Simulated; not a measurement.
# B4PtNa2, a composed functional: a self-consistent calculation at fixed positions

Program: an electronic-structure code (development build), plane waves with its own PAW datasets. The cell is disordered. It was generated, and needn't be a real material.

## Input

Lengths are in Å, energies in eV and positions fractional. Keys for the starting density, mixing and convergence are left out.

```yaml
crystal:
  lattice:
    - [4.712279, 0.53868, 0.15359]
    - [0.436846, 5.38994, -0.09587]
    - [-0.684821, -0.546861, 4.2591]
  atoms:
    - { symbol: B, position: [0.52012, 0.051573, 0.093232] }
    - { symbol: B, position: [0.232889, 0.177822, 0.435169] }
    - { symbol: B, position: [0.955504, 0.000816, 0.122063] }
    - { symbol: B, position: [0.432126, 0.417764, 0.264422] }
    - { symbol: Pt, position: [0.711376, 0.987094, 0.609258] }
    - { symbol: Na, position: [0.288763, 0.704242, 0.754817] }
    - { symbol: Na, position: [0.888118, 0.548261, 0.160014] }
kpoints:
  mp_grid: { grid: [4, 4, 4], shift: [0.0, 0.5, 0.0] }
magnetization:
  spin_polarized: false
scf:
  occupations: { method: fermi_dirac, width: 0.0803 }
  lower_state_search: "off"
hamiltonian:
  pseudopotentials: { kind: paw }
  xc:
    exchange: { pbe: { weight: 1.0, kappa: 0.912, mu: 0.1839 } }
    correlation: lda
basis:
  ecutwfc: 420
```

## Result

- Free energy: -16177.7712 eV per cell, -2311.1102 eV per atom (its zero depends on the PAW datasets)
- Energy extrapolated to zero smearing: -16177.7427 eV per cell
- Valence electrons: 48
- k-points at the start of the run: 32
- Spin: not polarised

Electrons near each atom are the smooth valence density's integral over a sphere (radii in Å: B 1.15, Pt 1.40, Na 1.40). The spheres may overlap, only waves up to 11 Å⁻¹ are summed, and the values aren't ionic charges.

| Atom | Electrons |
|---|---|
| B 1 | 2.60 |
| B 2 | 2.47 |
| B 3 | 2.48 |
| B 4 | 2.43 |
| Pt 5 | 16.92 |
| Na 6 | 8.45 |
| Na 7 | 8.42 |

Long-wave Fourier components of the smooth valence density, as its integral over the cell times exp(-iG·r), in electrons:

| h k l | d, Å | Re | Im |
|---|---|---|---|
| 0 1 0 | 5.260 | 8.77 | 7.24 |
| 1 0 0 | 4.627 | -1.30 | 9.28 |
| 0 0 1 | 4.268 | -5.45 | 4.59 |
| 1 1 0 | 3.822 | -3.90 | 11.6 |
| 0 1 -1 | 3.553 | -3.86 | -9.33 |
| 1 0 -1 | 3.329 | 2.38 | 2.02 |
| 1 -1 0 | 3.207 | -8.46 | 8.62 |
| 1 1 -1 | 3.159 | 8.63 | -17.5 |
| 0 1 1 | 3.119 | -17.2 | 11.4 |
| 1 0 1 | 2.975 | 7.10 | -10.9 |
| 0 2 0 | 2.630 | 10.8 | -5.95 |
| 1 1 1 | 2.612 | -6.87 | 1.64 |
| 1 -1 1 | 2.567 | -15.2 | -14.6 |
| 1 -1 -1 | 2.561 | 11.6 | -4.56 |

This state isn't known to be the ground state.
